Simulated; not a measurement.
# Ge2Al2Y, PBE with spin-orbit coupling: a self-consistent calculation at fixed positions

Program: an electronic-structure code (development build), plane waves with its own PAW datasets. The cell is a known structure type with other elements put in, at an estimated volume. It was generated, and needn't be a real material.

## Input

Lengths are in Å, energies in eV and positions fractional. Keys for the starting density, mixing and convergence are left out.

```yaml
crystal:
  lattice:
    - [4.291126, 0.0, 0.0]
    - [-2.145563, 3.716227, 0.0]
    - [0.0, 0.0, 6.7318]
  atoms:
    - { symbol: Ge, position: [0.3333, 0.6667, 0.2599] }
    - { symbol: Ge, position: [0.6667, 0.3333, 0.7401] }
    - { symbol: Al, position: [0.3333, 0.6667, 0.6444] }
    - { symbol: Al, position: [0.6667, 0.3333, 0.3556] }
    - { symbol: "Y", position: [0.0, 0.0, 0.0] }
kpoints:
  mp_grid: { grid: [5, 5, 3], shift: [0.0, 0.0, 0.0] }
magnetization:
  noncollinear: true
  spin_orbit: true
scf:
  occupations: { method: fermi_dirac, width: 0.0521 }
hamiltonian:
  pseudopotentials: { kind: paw_fr }
  xc: pbe
basis:
  ecutwfc: 420
```

## Result

- Free energy: -13516.7436 eV per cell, -2703.3487 eV per atom (its zero depends on the PAW datasets)
- Energy extrapolated to zero smearing: -13516.7382 eV per cell
- Valence electrons: 45
- k-points at the start of the run: 24
- Spin: spinor wavefunctions, with every site's spin moment under 0.01 μB

Electrons near each atom are the smooth valence density's integral over a sphere (radii in Å: Ge 1.40, Al 1.40, Y 1.40). The spheres may overlap, only waves up to 11 Å⁻¹ are summed, and the values aren't ionic charges.

| Atom | Electrons |
|---|---|
| Ge 1 | 13.17 |
| Ge 2 | 13.17 |
| Al 3 | 2.13 |
| Al 4 | 2.13 |
| Y 5 | 8.85 |

Long-wave Fourier components of the smooth valence density, as its integral over the cell times exp(-iG·r), in electrons:

| h k l | d, Å | Re | Im |
|---|---|---|---|
| 0 0 1 | 6.732 | 4.88 | 0.00 |
| 0 1 0 | 3.716 | -5.35 | 0.00 |
| 1 0 0 | 3.716 | -5.35 | 0.00 |
| 1 -1 0 | 3.716 | -5.36 | 0.00 |
| 0 0 2 | 3.366 | -15.0 | 0.00 |
| 0 1 1 | 3.253 | 23.4 | 0.00 |
| 0 1 -1 | 3.253 | -9.97 | 0.00 |
| 1 0 1 | 3.253 | -9.97 | 0.00 |
| 1 0 -1 | 3.253 | 23.4 | 0.00 |
| 1 -1 1 | 3.253 | 23.4 | 0.00 |
| 1 -1 -1 | 3.253 | -9.96 | 0.00 |
| 0 1 2 | 2.495 | 11.0 | 0.00 |
| 0 1 -2 | 2.495 | 14.4 | 0.00 |
| 1 0 2 | 2.495 | 14.4 | 0.00 |

This state isn't known to be the ground state.
